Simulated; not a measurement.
# Li2S2Rb2, r2SCAN0: a self-consistent calculation at fixed positions

Program: an electronic-structure code (development build), plane waves with its own PAW datasets. The cell is strained, with displaced atoms. It was generated, and needn't be a real material.

## Input

Lengths are in Å, energies in eV and positions fractional. Keys for the starting density, mixing and convergence are left out.

```yaml
crystal:
  lattice:
    - [4.415584, 0.102818, 0.129421]
    - [0.102818, 4.423313, 0.023454]
    - [0.21224, 0.038463, 7.133247]
  atoms:
    - { symbol: Li, position: [0.977093, 0.977455, 0.999449] }
    - { symbol: Li, position: [0.548224, 0.493633, 0.006202] }
    - { symbol: S, position: [0.016459, 0.497247, 0.196549] }
    - { symbol: S, position: [0.516304, 0.038701, 0.821952] }
    - { symbol: Rb, position: [0.967608, 0.514615, 0.673517] }
    - { symbol: Rb, position: [0.504497, 0.009005, 0.3345] }
kpoints:
  mp_grid: { grid: [2, 2, 2], shift: [0, 0, 0] }
magnetization:
  spin_polarized: false
scf:
  occupations: { method: fermi_dirac, width: 0.0282 }
hamiltonian:
  pseudopotentials: { kind: paw }
  xc: r2scan0
basis:
  ecutwfc: 500
```

## Result

The hybrid ran on the mesh above. Its free energy and density were then corrected to a 4×4×3 mesh, by adding the change that an r2SCAN run showed between the two meshes.

- Free energy: -8784.9630 eV per cell, -1464.1605 eV per atom (its zero depends on the PAW datasets)
- Valence electrons: 36
- k-points at the start of the run: 8
- Spin: not polarised

Electrons near each atom are the smooth valence density's integral over a sphere (radii in Å: Li 1.40, S 1.32, Rb 1.40). The spheres may overlap, only waves up to 11 Å⁻¹ are summed, and the values aren't ionic charges.

| Atom | Electrons |
|---|---|
| Li 1 | 2.73 |
| Li 2 | 2.75 |
| S 3 | 5.35 |
| S 4 | 5.37 |
| Rb 5 | 7.50 |
| Rb 6 | 7.50 |

Long-wave Fourier components of the smooth valence density, as the integral over the cell of the density times exp(-iG·r), in electrons:

| h k l | d, Å | Re | Im |
|---|---|---|---|
| 0 0 1 | 7.124 | 2.12 | -0.17 |
| 0 1 0 | 4.420 | -0.13 | -0.70 |
| 1 0 0 | 4.406 | -0.04 | 2.38 |
| 1 0 1 | 3.850 | -1.61 | 2.69 |
| 0 1 1 | 3.770 | 0.17 | -2.58 |
| 0 1 -1 | 3.741 | 0.02 | 2.00 |
| 1 0 -1 | 3.653 | 1.43 | -1.95 |
| 0 0 2 | 3.562 | -6.36 | 0.72 |
| 1 1 0 | 3.195 | -11.2 | 1.24 |
| 1 -1 0 | 3.051 | -10.3 | -2.04 |
| 1 1 1 | 2.970 | 5.66 | 0.64 |
| 1 1 -1 | 2.863 | 5.44 | 0.43 |
| 1 0 2 | 2.853 | -0.39 | -9.49 |
| 1 -1 1 | 2.840 | 6.80 | 0.02 |

This state isn't known to be the ground state.
